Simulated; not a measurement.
# Mn2O6Pb2, r2SCAN: a self-consistent calculation at fixed positions

Program: an electronic-structure code (development build), plane waves with its own PAW datasets. The cell is a known structure type with other elements put in, at an estimated volume. It was generated, and needn't be a real material.

## Input

Lengths are in Å, energies in eV and positions fractional. Keys for the starting density, mixing and convergence are left out.

```yaml
crystal:
  lattice:
    - [3.76483922, 0.0, 0.0]
    - [0.0, 3.76483922, 0.0]
    - [0.0, 0.0, 7.52967845]
  atoms:
    - { symbol: Mn, position: [0.0, 0.0, 0.0], spin: 4.5 }
    - { symbol: Mn, position: [0.0, 0.0, 0.5], spin: -4.5 }
    - { symbol: O, position: [0.5, 0.0, 0.0] }
    - { symbol: O, position: [0.5, 0.0, 0.5] }
    - { symbol: O, position: [0.0, 0.5, 0.0] }
    - { symbol: O, position: [0.0, 0.5, 0.5] }
    - { symbol: O, position: [0.0, 0.0, 0.25] }
    - { symbol: O, position: [0.0, 0.0, 0.75] }
    - { symbol: Pb, position: [0.5, 0.5, 0.25] }
    - { symbol: Pb, position: [0.5, 0.5, 0.75] }
kpoints:
  mp_grid: { grid: [5, 5, 3], shift: [0.5, 0.5, 0.5] }
magnetization:
  spin_polarized: true
scf:
  occupations: { method: fermi_dirac, width: 0.0334 }
hamiltonian:
  pseudopotentials: { kind: paw }
  xc: r2scan
basis:
  ecutwfc: 500
```

## Result

- Free energy: -35061.5940 eV per cell, -3506.1594 eV per atom (its zero depends on the PAW datasets)
- Energy extrapolated to zero smearing: -35061.5928 eV per cell
- Valence electrons: 94
- k-points at the start of the run: 12
- Spin: collinear
- Total spin moment of the cell: about 0.0 μB

Electrons near each atom are the smooth valence density's integral over a sphere (radii in Å: Mn 1.40, O 0.95, Pb 1.40). The spheres may overlap, only waves up to 11 Å⁻¹ are summed, and the values aren't ionic charges. The spin moments are the program's own, from other spheres that don't overlap.

| Atom | Electrons | Spin moment, μB |
|---|---|---|
| Mn 1 | 15.97 | 2.34 |
| Mn 2 | 15.97 | -2.34 |
| O 3 | 5.77 | 0.07 |
| O 4 | 5.77 | -0.07 |
| O 5 | 5.77 | 0.07 |
| O 6 | 5.77 | -0.07 |
| O 7 | 5.76 | 0.00 |
| O 8 | 5.76 | 0.00 |
| Pb 9 | 11.88 | 0.00 |
| Pb 10 | 11.88 | 0.00 |

Long-wave Fourier components of the smooth valence density, as its integral over the cell times exp(-iG·r), in electrons:

| h k l | d, Å | Re | Im |
|---|---|---|---|
| 0 0 2 | 3.765 | 14.7 | 0.00 |
| 0 1 0 | 3.765 | 14.7 | 0.00 |
| 1 0 0 | 3.765 | 14.7 | 0.00 |
| 0 1 2 | 2.662 | 23.6 | 0.00 |
| 0 1 -2 | 2.662 | 23.6 | 0.00 |
| 1 0 2 | 2.662 | 23.6 | 0.00 |
| 1 0 -2 | 2.662 | 23.6 | 0.00 |
| 1 1 0 | 2.662 | 23.6 | 0.00 |
| 1 -1 0 | 2.662 | 23.6 | 0.00 |
| 1 1 2 | 2.174 | -14.2 | 0.00 |
| 1 1 -2 | 2.174 | -14.2 | 0.00 |
| 1 -1 2 | 2.174 | -14.2 | 0.00 |
| 1 -1 -2 | 2.174 | -14.2 | 0.00 |
| 0 0 4 | 1.882 | 38.3 | 0.00 |

This state isn't known to be the ground state.
